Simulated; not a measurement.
# Ir2LiO6Ag3, a composed functional: a self-consistent calculation at fixed positions

Program: an electronic-structure code (development build), plane waves with its own PAW datasets. The cell is strained, with displaced atoms. It was generated, and needn't be a real material.

## Input

Lengths are in Å, energies in eV and positions fractional. Keys for the starting density, mixing and convergence are left out.

```yaml
crystal:
  lattice:
    - [2.559666, 4.60772, 0.055959]
    - [2.739048, -4.711362, -0.066895]
    - [1.816576, -0.119183, -6.372377]
  atoms:
    - { symbol: Ir, position: [0.315792, 0.661427, 0.009552] }
    - { symbol: Ir, position: [0.660207, 0.339492, 0.002582] }
    - { symbol: Li, position: [0.002176, 0.013912, 0.992538] }
    - { symbol: O, position: [0.390599, 0.399206, 0.817611] }
    - { symbol: O, position: [0.605316, 0.598084, 0.184976] }
    - { symbol: O, position: [0.732257, 0.073227, 0.828324] }
    - { symbol: O, position: [0.938269, 0.272761, 0.1667] }
    - { symbol: O, position: [0.27515, 0.938878, 0.160142] }
    - { symbol: O, position: [0.06575, 0.725518, 0.829169] }
    - { symbol: Ag, position: [0.831096, 0.151425, 0.501503] }
    - { symbol: Ag, position: [0.186421, 0.851758, 0.500715] }
    - { symbol: Ag, position: [0.493448, 0.495241, 0.507782] }
kpoints:
  mp_grid: { grid: [4, 4, 3], shift: [0.5, 0.5, 0.5] }
magnetization:
  spin_polarized: false
scf:
  occupations: { method: fermi_dirac }
  lower_state_search: "off"
hamiltonian:
  pseudopotentials: { kind: paw }
  xc:
    exchange: { pbe: { weight: 1.0, kappa: 0.969, mu: 0.243 } }
    correlation: lda
basis:
  ecutwfc: 420
```

## Result

- Free energy: -50795.9951 eV per cell, -4232.9996 eV per atom (its zero depends on the PAW datasets)
- Energy extrapolated to zero smearing: -50795.8453 eV per cell
- Valence electrons: 130
- k-points at the start of the run: 24
- Spin: not polarised

Electrons near each atom are the smooth valence density's integral over a sphere (radii in Å: Ir 1.40, Li 1.40, O 0.95, Ag 1.40). The spheres may overlap, only waves up to 11 Å⁻¹ are summed, and the values aren't ionic charges.

| Atom | Electrons |
|---|---|
| Ir 1 | 16.07 |
| Ir 2 | 16.02 |
| Li 3 | 3.42 |
| O 4 | 5.69 |
| O 5 | 5.66 |
| O 6 | 5.64 |
| O 7 | 5.71 |
| O 8 | 5.69 |
| O 9 | 5.71 |
| Ag 10 | 18.09 |
| Ag 11 | 18.06 |
| Ag 12 | 18.23 |

Long-wave Fourier components of the smooth valence density, as its integral over the cell times exp(-iG·r), in electrons:

| h k l | d, Å | Re | Im |
|---|---|---|---|
| 0 0 1 | 6.367 | -3.46 | 0.34 |
| 1 -1 0 | 4.656 | -10.3 | 0.07 |
| 0 1 0 | 4.525 | -9.18 | -1.27 |
| 1 0 0 | 4.411 | -11.6 | -2.48 |
| 0 1 1 | 4.239 | -12.3 | 0.27 |
| 1 0 1 | 4.084 | -6.77 | 0.24 |
| 1 -1 -1 | 3.806 | -11.6 | -2.46 |
| 1 -1 1 | 3.712 | -11.5 | -0.90 |
| 0 1 -1 | 3.308 | -11.9 | 0.14 |
| 1 0 -1 | 3.294 | -5.77 | -0.04 |
| 0 0 2 | 3.183 | 46.4 | -3.37 |
| 0 1 2 | 2.991 | -4.42 | 0.97 |
| 1 0 2 | 2.913 | -8.86 | -0.29 |
| 1 -2 0 | 2.686 | -35.2 | 2.54 |

This state isn't known to be the ground state.
